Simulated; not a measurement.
# Cs2I6Au2, LDA: a self-consistent calculation at fixed positions

Program: an electronic-structure code (development build), plane waves with its own PAW datasets. The cell is a known structure type with other elements put in, at an estimated volume, with no exact symmetry. It was generated, and needn't be a real material.

## Input

Lengths are in Å, energies in eV and positions fractional. Keys for the starting density, mixing and convergence are left out.

```yaml
crystal:
  lattice:
    - [4.06313365, 7.20632083, -0.12272116]
    - [-4.01275653, 7.17723594, -0.17015974]
    - [0.03955537, -0.14099524, 6.77599223]
  atoms:
    - { symbol: Cs, position: [0.322606, 0.303984, 0.265107] }
    - { symbol: Cs, position: [0.671382, 0.667748, 0.772407] }
    - { symbol: I, position: [0.187129, 0.639209, 0.754633] }
    - { symbol: I, position: [0.31838, 0.881498, 0.296931] }
    - { symbol: I, position: [0.174649, 0.165528, 0.785307] }
    - { symbol: I, position: [0.844031, 0.303113, 0.246824] }
    - { symbol: I, position: [0.704042, 0.168426, 0.755853] }
    - { symbol: I, position: [0.805802, 0.825338, 0.254213] }
    - { symbol: Au, position: [0.993129, 0.030289, 0.001369] }
    - { symbol: Au, position: [0.025485, 0.998179, 0.549127] }
kpoints:
  mp_grid: { grid: [3, 3, 3], shift: [0.0, 0.0, 0.5] }
magnetization:
  spin_polarized: false
scf:
  occupations: { method: fermi_dirac }
  lower_state_search: "off"
hamiltonian:
  pseudopotentials: { kind: paw }
  xc: lda
basis:
  ecutwfc: 420
```

## Result

- Free energy: -80879.6315 eV per cell, -8087.9631 eV per atom (its zero depends on the PAW datasets)
- Energy extrapolated to zero smearing: -80879.5360 eV per cell
- Valence electrons: 158
- k-points at the start of the run: 14
- Spin: not polarised

Electrons near each atom are the smooth valence density's integral over a sphere (radii in Å: Cs 1.40, I 1.40, Au 1.40). The spheres may overlap, only waves up to 11 Å⁻¹ are summed, and the values aren't ionic charges.

| Atom | Electrons |
|---|---|
| Cs 1 | 6.67 |
| Cs 2 | 6.66 |
| I 3 | 15.03 |
| I 4 | 15.08 |
| I 5 | 15.13 |
| I 6 | 15.16 |
| I 7 | 15.14 |
| I 8 | 15.04 |
| Au 9 | 17.89 |
| Au 10 | 17.82 |

Long-wave Fourier components of the smooth valence density, as the integral over the cell of the density times exp(-iG·r), in electrons:

| h k l | d, Å | Re | Im |
|---|---|---|---|
| 1 1 0 | 7.187 | 38.4 | -9.86 |
| 1 0 0 | 7.063 | 43.7 | -2.01 |
| 0 1 0 | 7.018 | 46.8 | -8.70 |
| 0 0 1 | 6.771 | 0.95 | 5.18 |
| 1 1 -1 | 5.033 | 13.3 | -11.1 |
| 0 1 -1 | 4.949 | -12.3 | -4.89 |
| 1 0 -1 | 4.912 | -10.7 | 0.23 |
| 1 0 1 | 4.864 | 18.4 | 10.1 |
| 1 1 1 | 4.830 | -15.7 | 11.5 |
| 0 1 1 | 4.800 | 9.33 | -10.9 |
| 2 1 0 | 4.134 | 14.6 | -1.51 |
| 1 2 0 | 4.107 | 10.9 | -23.8 |
| 1 -1 0 | 4.038 | 14.5 | 5.90 |
| 2 2 0 | 3.594 | -1.60 | -6.20 |

This state isn't known to be the ground state.
